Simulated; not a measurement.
# CoKF3, PBE +U with spin-orbit coupling: a self-consistent calculation at fixed positions

Program: an electronic-structure code (development build), plane waves with its own PAW datasets. The cell is a known structure type with other elements put in, then strained and with its atoms displaced. It was generated, and needn't be a real material.

## Input

Lengths are in Å, energies in eV and positions fractional. Keys for the starting density, mixing and convergence are left out.

```yaml
crystal:
  lattice:
    - [4.08433, -0.059537, -0.005224]
    - [-0.059537, 4.0594, -0.00432]
    - [-0.005224, -0.00432, 4.099472]
  atoms:
    - { symbol: Co, position: [0.997526, 0.002224, 0.005114], spin: 3, spin_axis: [-0.00127, -0.00105, 1.0] }
    - { symbol: K, position: [0.496444, 0.536569, 0.505037] }
    - { symbol: F, position: [0.501266, 0.005518, 0.981578] }
    - { symbol: F, position: [0.994262, 0.507802, 0.030349] }
    - { symbol: F, position: [0.017172, 0.016496, 0.472464] }
kpoints:
  mp_grid: { grid: [5, 5, 5], shift: [0.5, 0.0, 0.0] }
magnetization:
  noncollinear: true
  spin_orbit: true
scf:
  occupations: { method: fermi_dirac }
hamiltonian:
  pseudopotentials: { kind: paw_fr }
  xc: pbe
  hubbard:
    projectors: all-electron-ortho-atomic
    sites: [{ species: Co, l: d, u_eff: 2.42 }]
basis:
  ecutwfc: 420
```

## Result

- Free energy: -9091.4139 eV per cell, -1818.2828 eV per atom (its zero depends on the PAW datasets)
- Energy extrapolated to zero smearing: -9091.4139 eV per cell
- Valence electrons: 47
- k-points at the start of the run: 125
- Spin: spinor wavefunctions
- Total spin moment of the cell: about (-1.6, -1.5, 2.0) μB

Electrons near each atom are the smooth valence density's integral over a sphere (radii in Å: Co 1.39, K 1.40, F 0.96). The spheres may overlap, only waves up to 11 Å⁻¹ are summed, and the values aren't ionic charges. The spin moments are the program's own, under a smooth weight round each atom that overlaps its neighbours', so an atom can show some of a neighbour's spin and they needn't add up to the total.

| Atom | Electrons | Spin moment (x, y, z), μB |
|---|---|---|
| Co 1 | 16.50 | -1.46, -1.37, 1.74 |
| K 2 | 7.83 | 0.00, 0.00, 0.00 |
| F 3 | 6.73 | -0.12, -0.11, 0.14 |
| F 4 | 6.73 | -0.13, -0.12, 0.15 |
| F 5 | 6.74 | -0.13, -0.12, 0.15 |

Eigenvalues of the Hubbard occupation matrices (spin and orbital together):

- Co 1 3d: 0.04 0.10 0.10 1.00 1.00 1.00 1.00 1.00 1.00 1.00

Long-wave Fourier components of the smooth valence density, as its integral over the cell times exp(-iG·r), in electrons:

| h k l | d, Å | Re | Im |
|---|---|---|---|
| 0 0 1 | 4.099 | 13.8 | -1.79 |
| 1 0 0 | 4.083 | 13.8 | -0.32 |
| 0 1 0 | 4.058 | 14.0 | 0.69 |
| 1 -1 0 | 2.921 | 11.6 | 0.96 |
| 1 0 -1 | 2.897 | 11.8 | 4.25 |
| 1 0 1 | 2.889 | 11.6 | -2.02 |
| 0 1 -1 | 2.887 | 11.8 | -0.83 |
| 0 1 1 | 2.881 | 11.6 | -0.47 |
| 1 1 0 | 2.837 | 11.3 | -1.80 |
| 1 -1 -1 | 2.379 | -6.74 | -0.44 |
| 1 -1 1 | 2.379 | -6.91 | -1.86 |
| 1 1 -1 | 2.337 | -6.40 | 2.69 |
| 1 1 1 | 2.329 | -6.71 | 1.35 |
| 0 0 2 | 2.050 | 24.5 | 0.00 |

This state isn't known to be the ground state.
